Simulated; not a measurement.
# RbTlN3O6, a composed functional: a self-consistent calculation at fixed positions

Program: an electronic-structure code (development build), plane waves with its own PAW datasets. The cell is a known structure type with other elements put in, then strained and with its atoms displaced. It was generated, and needn't be a real material.

## Input

Lengths are in Å, energies in eV and positions fractional. Keys for the starting density, mixing and convergence are left out.

```yaml
crystal:
  lattice:
    - [5.47402, -0.003306, -0.103537]
    - [-0.003306, 5.438314, 0.071933]
    - [-0.103537, 0.071933, 5.376264]
  atoms:
    - { symbol: Rb, position: [0.00838, 0.0115, 0.999136] }
    - { symbol: Tl, position: [0.504185, 0.466432, 0.491214] }
    - { symbol: "N", position: [0.014673, 0.463154, 0.507849] }
    - { symbol: "N", position: [0.471257, 0.975756, 0.51306] }
    - { symbol: "N", position: [0.480082, 0.5203, 0.023236] }
    - { symbol: O, position: [0.992094, 0.242142, 0.526283] }
    - { symbol: O, position: [0.990297, 0.753447, 0.514398] }
    - { symbol: O, position: [0.499304, 0.977444, 0.227415] }
    - { symbol: O, position: [0.476305, 0.964795, 0.759661] }
    - { symbol: O, position: [0.253438, 0.476161, 0.996662] }
    - { symbol: O, position: [0.763873, 0.524574, 0.981302] }
kpoints:
  mp_grid: { grid: [4, 4, 4], shift: [0.5, 0.5, 0.0] }
magnetization:
  spin_polarized: false
scf:
  occupations: { method: fermi_dirac }
  lower_state_search: "off"
hamiltonian:
  pseudopotentials: { kind: paw }
  xc: { exchange: r2scan, correlation: pbe }
basis:
  ecutwfc: 500
```

## Result

- Free energy: -19276.5889 eV per cell, -1752.4172 eV per atom (its zero depends on the PAW datasets)
- Energy extrapolated to zero smearing: -19276.4472 eV per cell
- Valence electrons: 73
- k-points at the start of the run: 32
- Spin: not polarised

Electrons near each atom are the smooth valence density's integral over a sphere (radii in Å: Rb 1.40, Tl 1.40, N 1.02, O 0.95). The spheres may overlap, only waves up to 11 Å⁻¹ are summed, and the values aren't ionic charges.

| Atom | Electrons |
|---|---|
| Rb 1 | 7.48 |
| Tl 2 | 11.18 |
| N 3 | 5.42 |
| N 4 | 5.07 |
| N 5 | 5.23 |
| O 6 | 5.96 |
| O 7 | 5.41 |
| O 8 | 5.43 |
| O 9 | 5.72 |
| O 10 | 5.84 |
| O 11 | 5.44 |

Long-wave Fourier components of the smooth valence density, as its integral over the cell times exp(-iG·r), in electrons:

| h k l | d, Å | Re | Im |
|---|---|---|---|
| 1 0 0 | 5.471 | -7.40 | -1.95 |
| 0 1 0 | 5.437 | -7.19 | -0.23 |
| 0 0 1 | 5.372 | -6.61 | 1.46 |
| 1 0 -1 | 3.908 | -0.12 | -2.74 |
| 0 1 1 | 3.873 | 1.01 | 2.73 |
| 1 -1 0 | 3.857 | 2.01 | 0.88 |
| 1 1 0 | 3.856 | -0.64 | -3.14 |
| 0 1 -1 | 3.772 | 1.01 | 1.70 |
| 1 0 1 | 3.762 | -0.03 | 2.01 |
| 1 -1 -1 | 3.203 | 6.13 | 3.10 |
| 1 1 -1 | 3.144 | 1.97 | 0.24 |
| 1 1 1 | 3.120 | 5.67 | -1.96 |
| 1 -1 1 | 3.067 | 6.76 | 0.60 |
| 2 0 0 | 2.736 | 25.7 | 3.37 |

This state isn't known to be the ground state.
